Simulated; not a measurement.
# C8Sc6Ir2, a composed functional: a self-consistent calculation at fixed positions

Program: an electronic-structure code (development build), plane waves with its own PAW datasets. The cell is a known structure type with other elements put in, then strained and with its atoms displaced. It was generated, and needn't be a real material.

## Input

Lengths are in Å, energies in eV and positions fractional. Keys for the starting density, mixing and convergence are left out.

```yaml
crystal:
  lattice:
    - [5.659963, -0.001542, -0.002927]
    - [2.831669, -6.193016, -0.000753]
    - [1.570508, 0.000196, -5.439408]
  atoms:
    - { symbol: C, position: [0.289836, 0.261842, 0.924766] }
    - { symbol: C, position: [0.449084, 0.254336, 0.072443] }
    - { symbol: C, position: [0.715137, 0.740833, 0.078436] }
    - { symbol: C, position: [0.547791, 0.731141, 0.939902] }
    - { symbol: Sc, position: [0.329302, 0.384536, 0.48916] }
    - { symbol: Sc, position: [0.700525, 0.612942, 0.484927] }
    - { symbol: Sc, position: [0.75583, 0.999733, 0.776565] }
    - { symbol: Sc, position: [0.246516, 0.979089, 0.239882] }
    - { symbol: C, position: [0.061274, 0.737389, 0.42397] }
    - { symbol: C, position: [0.203169, 0.75167, 0.58369] }
    - { symbol: C, position: [0.937981, 0.260138, 0.563708] }
    - { symbol: C, position: [0.801683, 0.269292, 0.401267] }
    - { symbol: Ir, position: [0.254583, 0.008891, 0.726435] }
    - { symbol: Ir, position: [0.728748, 0.018131, 0.271983] }
    - { symbol: Sc, position: [0.191291, 0.627306, 0.990888] }
    - { symbol: Sc, position: [0.817322, 0.374435, 0.993265] }
kpoints:
  mp_grid: { grid: [4, 3, 4], shift: [0.5, 0.5, 0.5] }
magnetization:
  spin_polarized: false
scf:
  occupations: { method: fermi_dirac, width: 0.072 }
  lower_state_search: "off"
hamiltonian:
  pseudopotentials: { kind: paw }
  xc:
    exchange: { pbe: { weight: 1.0, kappa: 1.248, mu: 0.2616 } }
    correlation: { pbe: { weight: 1.0, beta: 0.0838 } }
basis:
  ecutwfc: 420
```

## Result

- Free energy: -38934.6785 eV per cell, -2433.4174 eV per atom (its zero depends on the PAW datasets)
- Energy extrapolated to zero smearing: -38934.6519 eV per cell
- Valence electrons: 132
- k-points at the start of the run: 24
- Spin: not polarised

Electrons near each atom are the smooth valence density's integral over a sphere (radii in Å: C 1.06, Sc 1.40, Ir 1.40). The spheres may overlap, only waves up to 11 Å⁻¹ are summed, and the values aren't ionic charges.

| Atom | Electrons |
|---|---|
| C 1 | 4.20 |
| C 2 | 4.24 |
| C 3 | 4.17 |
| C 4 | 4.13 |
| Sc 5 | 9.81 |
| Sc 6 | 9.82 |
| Sc 7 | 9.90 |
| Sc 8 | 9.95 |
| C 9 | 4.16 |
| C 10 | 4.23 |
| C 11 | 4.28 |
| C 12 | 4.36 |
| Ir 13 | 16.15 |
| Ir 14 | 16.19 |
| Sc 15 | 9.81 |
| Sc 16 | 9.83 |

Long-wave Fourier components of the smooth valence density, as its integral over the cell times exp(-iG·r), in electrons:

| h k l | d, Å | Re | Im |
|---|---|---|---|
| 0 1 0 | 6.192 | 19.1 | -1.26 |
| 0 0 1 | 5.439 | -1.52 | -1.54 |
| 1 1 0 | 4.979 | 1.99 | -0.05 |
| 1 0 0 | 4.977 | -1.52 | 0.27 |
| 1 1 1 | 4.250 | 10.7 | -0.29 |
| 1 0 1 | 4.250 | 13.6 | 2.43 |
| 0 1 -1 | 4.087 | -1.09 | -0.07 |
| 0 1 1 | 4.086 | -1.06 | 1.12 |
| 1 2 0 | 3.289 | 0.46 | 0.60 |
| 1 -1 0 | 3.287 | -3.61 | -1.62 |
| 1 1 -1 | 3.280 | -11.0 | 1.42 |
| 1 0 -1 | 3.280 | -11.7 | -1.53 |
| 0 2 0 | 3.096 | 15.4 | -1.54 |
| 1 2 1 | 3.050 | -7.23 | -2.76 |

This state isn't known to be the ground state.
